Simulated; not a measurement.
# Cr4P4, a composed functional: a self-consistent calculation at fixed positions

Program: an electronic-structure code (development build), plane waves with its own PAW datasets. The cell is strained, with displaced atoms. It was generated, and needn't be a real material.

## Input

Lengths are in Å, energies in eV and positions fractional. Keys for the starting density, mixing and convergence are left out.

```yaml
crystal:
  lattice:
    - [5.992951, 0.002157, 0.025973]
    - [0.001948, 5.3866, 0.026313]
    - [0.013686, 0.015349, 3.12583]
  atoms:
    - { symbol: Cr, position: [0.12816, 0.029495, 0.266549] }
    - { symbol: Cr, position: [0.835439, 0.018043, 0.777292] }
    - { symbol: Cr, position: [0.667241, 0.495164, 0.773146] }
    - { symbol: Cr, position: [0.329306, 0.476015, 0.265879] }
    - { symbol: P, position: [0.636668, 0.185569, 0.241235] }
    - { symbol: P, position: [0.370737, 0.772164, 0.729558] }
    - { symbol: P, position: [0.139935, 0.312211, 0.773614] }
    - { symbol: P, position: [0.868237, 0.704859, 0.263844] }
kpoints:
  mp_grid: { grid: [3, 4, 6], shift: [0.5, 0.0, 0.5] }
magnetization:
  spin_polarized: false
scf:
  occupations: { method: fermi_dirac }
  lower_state_search: "off"
hamiltonian:
  pseudopotentials: { kind: paw }
  xc: { exchange: r2scan, correlation: pbe }
basis:
  ecutwfc: 500
```

## Result

- Free energy: -16565.4531 eV per cell, -2070.6816 eV per atom (its zero depends on the PAW datasets)
- Energy extrapolated to zero smearing: -16565.3474 eV per cell
- Valence electrons: 76
- k-points at the start of the run: 36
- Spin: not polarised

Electrons near each atom are the smooth valence density's integral over a sphere (radii in Å: Cr 1.40, P 1.39). The spheres may overlap, only waves up to 11 Å⁻¹ are summed, and the values aren't ionic charges.

| Atom | Electrons |
|---|---|
| Cr 1 | 14.20 |
| Cr 2 | 14.48 |
| Cr 3 | 14.16 |
| Cr 4 | 14.48 |
| P 5 | 5.32 |
| P 6 | 4.96 |
| P 7 | 5.55 |
| P 8 | 5.10 |

Long-wave Fourier components of the smooth valence density, as the integral over the cell of the density times exp(-iG·r), in electrons:

| h k l | d, Å | Re | Im |
|---|---|---|---|
| 1 0 0 | 5.993 | 2.76 | 1.60 |
| 0 1 0 | 5.386 | -0.63 | -5.48 |
| 1 1 0 | 4.007 | 20.0 | 1.28 |
| 1 -1 0 | 4.005 | 23.2 | 3.61 |
| 0 0 1 | 3.126 | 1.10 | -0.18 |
| 2 0 0 | 2.996 | -15.6 | -1.28 |
| 1 0 1 | 2.781 | -24.9 | 1.97 |
| 1 0 -1 | 2.761 | 25.0 | 5.73 |
| 0 1 1 | 2.715 | -1.54 | -0.97 |
| 0 2 0 | 2.693 | 29.1 | -2.48 |
| 0 1 -1 | 2.692 | 1.89 | -0.02 |
| 2 1 0 | 2.619 | 0.01 | 0.80 |
| 2 -1 0 | 2.618 | 9.21 | -2.53 |
| 1 1 1 | 2.480 | 4.49 | 2.13 |

This state isn't known to be the ground state. Spin polarisation was switched off, and a magnetic state may lie much lower.
